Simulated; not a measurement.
# Ni4Sb2Te4, PBE: a self-consistent calculation at fixed positions

Program: an electronic-structure code (development build), plane waves with its own PAW datasets. The cell is disordered. It was generated, and needn't be a real material.

## Input

Lengths are in Å, energies in eV and positions fractional. Keys for the starting density, mixing and convergence are left out.

```yaml
crystal:
  lattice:
    - [5.526579, 1.07517, -0.32448]
    - [-0.921573, 6.669273, 0.238566]
    - [-0.034648, -0.897394, 6.168645]
  atoms:
    - { symbol: Ni, position: [0.855726, 0.232181, 0.796588] }
    - { symbol: Ni, position: [0.682321, 0.571518, 0.352626] }
    - { symbol: Ni, position: [0.523722, 0.23894, 0.094059] }
    - { symbol: Ni, position: [0.820918, 0.92339, 0.215191] }
    - { symbol: Sb, position: [0.509766, 0.96511, 0.577974] }
    - { symbol: Sb, position: [0.676912, 0.640145, 0.855347] }
    - { symbol: Te, position: [0.024772, 0.84018, 0.633922] }
    - { symbol: Te, position: [0.291205, 0.371619, 0.685058] }
    - { symbol: Te, position: [0.288195, 0.875937, 0.067178] }
    - { symbol: Te, position: [0.169702, 0.517375, 0.25693] }
kpoints:
  mp_grid: { grid: [3, 3, 3], shift: [0.0, 0.0, 0.5] }
magnetization:
  spin_polarized: false
scf:
  occupations: { method: fermi_dirac }
  lower_state_search: "off"
hamiltonian:
  pseudopotentials: { kind: paw }
  xc: pbe
basis:
  ecutwfc: 420
```

## Result

- Free energy: -64242.3080 eV per cell, -6424.2308 eV per atom (its zero depends on the PAW datasets)
- Energy extrapolated to zero smearing: -64242.1418 eV per cell
- Valence electrons: 166
- k-points at the start of the run: 14
- Spin: not polarised

Electrons near each atom are the smooth valence density's integral over a sphere (radii in Å: Ni 1.38, Sb 1.40, Te 1.40). The spheres may overlap, only waves up to 11 Å⁻¹ are summed, and the values aren't ionic charges.

| Atom | Electrons |
|---|---|
| Ni 1 | 17.15 |
| Ni 2 | 17.19 |
| Ni 3 | 17.18 |
| Ni 4 | 17.21 |
| Sb 5 | 13.03 |
| Sb 6 | 13.04 |
| Te 7 | 14.10 |
| Te 8 | 14.03 |
| Te 9 | 14.04 |
| Te 10 | 14.00 |

Long-wave Fourier components of the smooth valence density, as its integral over the cell times exp(-iG·r), in electrons:

| h k l | d, Å | Re | Im |
|---|---|---|---|
| 0 1 0 | 6.692 | 1.12 | 7.59 |
| 0 0 1 | 6.176 | 6.18 | -3.28 |
| 1 0 0 | 5.611 | -10.8 | 17.6 |
| 0 1 -1 | 4.790 | -10.0 | -16.6 |
| 1 1 0 | 4.395 | 1.05 | 15.4 |
| 1 0 -1 | 4.340 | -10.5 | -7.28 |
| 0 1 1 | 4.323 | 21.8 | -8.46 |
| 1 -1 0 | 4.211 | 8.17 | -5.94 |
| 1 0 1 | 3.988 | -3.89 | 9.67 |
| 1 1 -1 | 3.831 | -4.11 | -6.83 |
| 1 -1 1 | 3.480 | -17.0 | -10.2 |
| 1 -1 -1 | 3.478 | -2.60 | -2.12 |
| 1 1 1 | 3.374 | 30.5 | 6.44 |
| 0 2 0 | 3.346 | 1.11 | 17.5 |

This state isn't known to be the ground state.
